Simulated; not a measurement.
# Ta2O6Cd2, r2SCAN: a self-consistent calculation at fixed positions

Program: an electronic-structure code (development build), plane waves with its own PAW datasets. The cell is a known structure type with other elements put in, then strained and with its atoms displaced. It was generated, and needn't be a real material.

## Input

Lengths are in Å, energies in eV and positions fractional. Keys for the starting density, mixing and convergence are left out.

```yaml
crystal:
  lattice:
    - [5.4261, -0.114779, 0.100687]
    - [-2.812452, 4.897023, -0.022581]
    - [0.14954, -3.199906, 4.6299]
  atoms:
    - { symbol: Ta, position: [0.004522, 0.998475, 0.989758] }
    - { symbol: Ta, position: [0.499189, 0.997545, 0.496435] }
    - { symbol: O, position: [0.812641, 0.512291, 0.758227] }
    - { symbol: O, position: [0.240061, 0.052209, 0.744905] }
    - { symbol: O, position: [0.702399, 0.944633, 0.754872] }
    - { symbol: O, position: [0.744004, 0.943035, 0.249775] }
    - { symbol: O, position: [0.206108, 0.512471, 0.251195] }
    - { symbol: O, position: [0.308454, 0.058321, 0.2596] }
    - { symbol: Cd, position: [0.253757, 0.500631, 0.745163] }
    - { symbol: Cd, position: [0.743732, 0.493422, 0.241485] }
kpoints:
  mp_grid: { grid: [4, 5, 4], shift: [0.5, 0.5, 0.5] }
magnetization:
  spin_polarized: false
scf:
  occupations: { method: fermi_dirac, width: 0.0141 }
  lower_state_search: "off"
hamiltonian:
  pseudopotentials: { kind: paw }
  xc: r2scan
basis:
  ecutwfc: 500
```

## Result

- Free energy: -39842.4048 eV per cell, -3984.2405 eV per atom (its zero depends on the PAW datasets)
- Energy extrapolated to zero smearing: -39842.4036 eV per cell
- Valence electrons: 102
- k-points at the start of the run: 40
- Spin: not polarised

Electrons near each atom are the smooth valence density's integral over a sphere (radii in Å: Ta 1.40, O 0.95, Cd 1.40). The spheres may overlap, only waves up to 11 Å⁻¹ are summed, and the values aren't ionic charges.

| Atom | Electrons |
|---|---|
| Ta 1 | 11.99 |
| Ta 2 | 11.96 |
| O 3 | 5.78 |
| O 4 | 5.90 |
| O 5 | 5.78 |
| O 6 | 5.85 |
| O 7 | 5.78 |
| O 8 | 5.77 |
| Cd 9 | 18.52 |
| Cd 10 | 18.52 |

Long-wave Fourier components of the smooth valence density, as its integral over the cell times exp(-iG·r), in electrons:

| h k l | d, Å | Re | Im |
|---|---|---|---|
| 0 0 1 | 4.646 | 0.28 | 0.37 |
| 0 1 -1 | 4.551 | -0.05 | -0.28 |
| 1 -1 0 | 4.514 | 0.74 | -0.19 |
| 1 0 0 | 4.458 | -0.89 | -0.37 |
| 1 -1 1 | 4.011 | -5.55 | 0.48 |
| 0 1 0 | 3.997 | -5.45 | 0.51 |
| 1 0 -1 | 3.800 | -5.36 | -0.38 |
| 1 0 1 | 2.839 | 30.3 | 3.67 |
| 1 -2 1 | 2.824 | 28.2 | 0.59 |
| 0 1 -2 | 2.810 | 30.0 | -3.29 |
| 1 -1 -1 | 2.788 | 29.6 | -2.55 |
| 1 1 -1 | 2.721 | 27.2 | -0.38 |
| 2 -1 0 | 2.710 | 27.2 | -0.94 |
| 1 -1 2 | 2.441 | -0.78 | -0.09 |

This state isn't known to be the ground state.
